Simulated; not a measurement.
# O6SrBa2W, ωPBEh: a self-consistent calculation at fixed positions

Program: an electronic-structure code (development build), plane waves with its own PAW datasets. The cell is a known structure type with other elements put in, at an estimated volume. It was generated, and needn't be a real material.

## Input

Lengths are in Å, energies in eV and positions fractional. Keys for the starting density, mixing and convergence are left out.

```yaml
crystal:
  lattice:
    - [0.0, 6.03724, 0.0]
    - [6.03724, 0.0, 0.0]
    - [3.01862, 3.01862, -4.274427]
  atoms:
    - { symbol: O, position: [0.275, 0.211, 0.0] }
    - { symbol: O, position: [0.211, 0.725, 0.0] }
    - { symbol: O, position: [0.725, 0.789, 0.0] }
    - { symbol: O, position: [0.789, 0.275, 0.0] }
    - { symbol: Sr, position: [0.5, 0.5, 0.0] }
    - { symbol: Ba, position: [0.75, 0.25, 0.5] }
    - { symbol: Ba, position: [0.25, 0.75, 0.5] }
    - { symbol: W, position: [0.0, 0.0, 0.0] }
    - { symbol: O, position: [0.223, 0.223, 0.554] }
    - { symbol: O, position: [0.777, 0.777, 0.446] }
kpoints:
  mp_grid: { grid: [2, 2, 3], shift: [0, 0, 0] }
magnetization:
  spin_polarized: false
scf:
  occupations: { method: fermi_dirac }
hamiltonian:
  pseudopotentials: { kind: paw }
  xc: wpbeh
basis:
  ecutwfc: 420
```

## Result

The hybrid ran on the mesh above. Its free energy and density were then corrected to a 4×4×4 mesh, by adding the change that a PBE run showed between the two meshes.

- Free energy: -29237.4345 eV per cell, -2923.7435 eV per atom (its zero depends on the PAW datasets)
- Valence electrons: 80
- k-points at the start of the run: 8
- Spin: not polarised

Electrons near each atom are the smooth valence density's integral over a sphere (radii in Å: O 0.95, Sr 1.40, Ba 1.40, W 1.40). The spheres may overlap, only waves up to 11 Å⁻¹ are summed, and the values aren't ionic charges.

| Atom | Electrons |
|---|---|
| O 1 | 5.70 |
| O 2 | 5.70 |
| O 3 | 5.70 |
| O 4 | 5.70 |
| Sr 5 | 8.55 |
| Ba 6 | 7.32 |
| Ba 7 | 7.32 |
| W 8 | 12.66 |
| O 9 | 5.75 |
| O 10 | 5.75 |

Long-wave Fourier components of the smooth valence density, as the integral over the cell of the density times exp(-iG·r), in electrons:

| h k l | d, Å | Re | Im |
|---|---|---|---|
| 0 1 0 | 4.931 | 5.94 | 0.00 |
| 1 0 0 | 4.931 | 5.94 | 0.00 |
| 0 1 1 | 4.931 | 5.94 | 0.00 |
| 1 0 1 | 4.931 | 5.94 | 0.00 |
| 0 0 1 | 4.274 | 16.4 | 0.00 |
| 1 1 1 | 4.269 | 14.8 | 0.00 |
| 1 -1 0 | 4.269 | 14.8 | 0.00 |
| 1 1 0 | 3.021 | 9.40 | 0.00 |
| 1 1 2 | 3.021 | 9.40 | 0.00 |
| 1 -1 1 | 3.021 | 9.40 | 0.00 |
| 1 -1 -1 | 3.021 | 9.40 | 0.00 |
| 0 2 1 | 3.019 | 11.1 | 0.00 |
| 2 0 1 | 3.019 | 11.1 | 0.00 |
| 0 1 2 | 2.577 | -1.36 | 0.00 |

This state isn't known to be the ground state.
